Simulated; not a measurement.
# PdH2Br6, r2SCANh: a self-consistent calculation at fixed positions

Program: an electronic-structure code (development build), plane waves with its own PAW datasets. The cell is a known structure type with other elements put in, then strained and with its atoms displaced. It was generated, and needn't be a real material.

## Input

Lengths are in Å, energies in eV and positions fractional. Keys for the starting density, mixing and convergence are left out.

```yaml
crystal:
  lattice:
    - [-0.061227, 4.626002, 4.466599]
    - [4.537909, -0.043831, 4.449203]
    - [4.440398, 4.511094, 0.05368]
  atoms:
    - { symbol: Pd, position: [0.981343, 0.030286, 0.007016] }
    - { symbol: H, position: [0.242496, 0.257877, 0.257527] }
    - { symbol: H, position: [0.773649, 0.768408, 0.714696] }
    - { symbol: Br, position: [0.724444, 0.263964, 0.263715] }
    - { symbol: Br, position: [0.297736, 0.719403, 0.251857] }
    - { symbol: Br, position: [0.269351, 0.748561, 0.74792] }
    - { symbol: Br, position: [0.736889, 0.241848, 0.779556] }
    - { symbol: Br, position: [0.267762, 0.241909, 0.763391] }
    - { symbol: Br, position: [0.7137, 0.765301, 0.277041] }
kpoints:
  mp_grid: { grid: [2, 2, 2], shift: [0, 0, 0] }
magnetization:
  spin_polarized: false
scf:
  occupations: { method: fermi_dirac, width: 0.0399 }
hamiltonian:
  pseudopotentials: { kind: paw }
  xc: r2scanh
basis:
  ecutwfc: 500
```

## Result

The hybrid ran on the mesh above. Its free energy and density were then corrected to a 4×4×4 mesh, by adding the change that an r2SCAN run showed between the two meshes.

- Free energy: -23763.5862 eV per cell, -2640.3985 eV per atom (its zero depends on the PAW datasets)
- Valence electrons: 62
- k-points at the start of the run: 8
- Spin: not polarised

Electrons near each atom are the smooth valence density's integral over a sphere (radii in Å: Pd 1.40, H 0.66, Br 1.40). The spheres may overlap, only waves up to 11 Å⁻¹ are summed, and the values aren't ionic charges.

| Atom | Electrons |
|---|---|
| Pd 1 | 18.06 |
| H 2 | 0.37 |
| H 3 | 0.37 |
| Br 4 | 6.25 |
| Br 5 | 6.00 |
| Br 6 | 6.06 |
| Br 7 | 6.28 |
| Br 8 | 6.24 |
| Br 9 | 6.12 |

Long-wave Fourier components of the smooth valence density, as its integral over the cell times exp(-iG·r), in electrons:

| h k l | d, Å | Re | Im |
|---|---|---|---|
| 1 0 0 | 5.282 | 10.2 | 1.82 |
| 0 1 0 | 5.256 | 14.6 | -2.95 |
| 1 1 1 | 5.192 | 14.7 | -1.72 |
| 0 0 1 | 5.109 | 14.9 | -0.68 |
| 1 0 1 | 4.588 | 22.5 | 2.17 |
| 0 1 1 | 4.518 | 21.6 | -3.83 |
| 1 1 0 | 4.431 | 21.9 | -1.25 |
| 1 -1 0 | 3.277 | 6.35 | 5.39 |
| 2 1 1 | 3.213 | 6.93 | 1.12 |
| 1 2 1 | 3.177 | 6.19 | -2.27 |
| 1 1 2 | 3.164 | 6.54 | -1.47 |
| 0 1 -1 | 3.162 | 6.75 | -4.01 |
| 1 0 -1 | 3.150 | 6.54 | 0.25 |
| 2 0 1 | 2.791 | 9.57 | 1.60 |

This state isn't known to be the ground state.
